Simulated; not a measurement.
# Na2MgC2O6, PBE: a self-consistent calculation at fixed positions

Program: an electronic-structure code (development build), plane waves with its own PAW datasets. The cell is strained, with displaced atoms. It was generated, and needn't be a real material.

## Input

Lengths are in Å, energies in eV and positions fractional. Keys for the starting density, mixing and convergence are left out.

```yaml
crystal:
  lattice:
    - [2.487097, 4.323402, 0.002527]
    - [-2.496386, 4.328765, -0.006533]
    - [0.013124, -2.886613, 5.531589]
  atoms:
    - { symbol: Na, position: [0.191521, 0.225726, 0.589762] }
    - { symbol: Na, position: [0.790619, 0.821095, 0.393154] }
    - { symbol: Mg, position: [0.007513, 0.010048, 0.014779] }
    - { symbol: C, position: [0.555006, 0.592186, 0.754274] }
    - { symbol: C, position: [0.390817, 0.412145, 0.214063] }
    - { symbol: O, position: [0.776758, 0.32274, 0.785789] }
    - { symbol: O, position: [0.672324, 0.794272, 0.748613] }
    - { symbol: O, position: [0.290806, 0.646086, 0.739827] }
    - { symbol: O, position: [0.197848, 0.693956, 0.23133] }
    - { symbol: O, position: [0.333532, 0.199325, 0.201179] }
    - { symbol: O, position: [0.724598, 0.32479, 0.224197] }
kpoints:
  mp_grid: { grid: [4, 4, 3], shift: [0.0, 0.5, 0.5] }
magnetization:
  spin_polarized: false
scf:
  occupations: { method: fermi_dirac }
  lower_state_search: "off"
hamiltonian:
  pseudopotentials: { kind: paw }
  xc: pbe
basis:
  ecutwfc: 420
```

## Result

- Free energy: -8807.1878 eV per cell, -800.6534 eV per atom (its zero depends on the PAW datasets)
- Energy extrapolated to zero smearing: -8807.1878 eV per cell
- Valence electrons: 72
- k-points at the start of the run: 24
- Spin: not polarised

Electrons near each atom are the smooth valence density's integral over a sphere (radii in Å: Na 1.40, Mg 1.40, C 1.06, O 0.95). The spheres may overlap, only waves up to 11 Å⁻¹ are summed, and the values aren't ionic charges.

| Atom | Electrons |
|---|---|
| Na 1 | 8.38 |
| Na 2 | 8.34 |
| Mg 3 | 9.54 |
| C 4 | 6.10 |
| C 5 | 6.01 |
| O 6 | 6.01 |
| O 7 | 5.81 |
| O 8 | 6.16 |
| O 9 | 6.06 |
| O 10 | 6.13 |
| O 11 | 5.80 |

Long-wave Fourier components of the smooth valence density, as the integral over the cell of the density times exp(-iG·r), in electrons:

| h k l | d, Å | Re | Im |
|---|---|---|---|
| 0 0 1 | 5.530 | 0.54 | -1.12 |
| 1 1 -1 | 4.187 | 4.28 | -1.08 |
| 0 1 0 | 4.179 | 1.22 | -1.36 |
| 1 0 0 | 4.178 | 3.32 | -0.25 |
| 0 1 -1 | 3.839 | 6.99 | 0.62 |
| 1 1 0 | 3.834 | 5.82 | 1.14 |
| 1 0 -1 | 3.823 | 6.05 | 2.09 |
| 1 1 -2 | 2.995 | -1.05 | -2.20 |
| 1 0 1 | 2.994 | 0.88 | -2.00 |
| 0 1 1 | 2.987 | 0.49 | -5.60 |
| 0 0 2 | 2.765 | -16.7 | -5.14 |
| 0 1 -2 | 2.637 | 27.5 | -3.63 |
| 1 1 1 | 2.632 | 26.2 | -1.43 |
| 1 0 -2 | 2.627 | 29.7 | -1.76 |

This state isn't known to be the ground state.
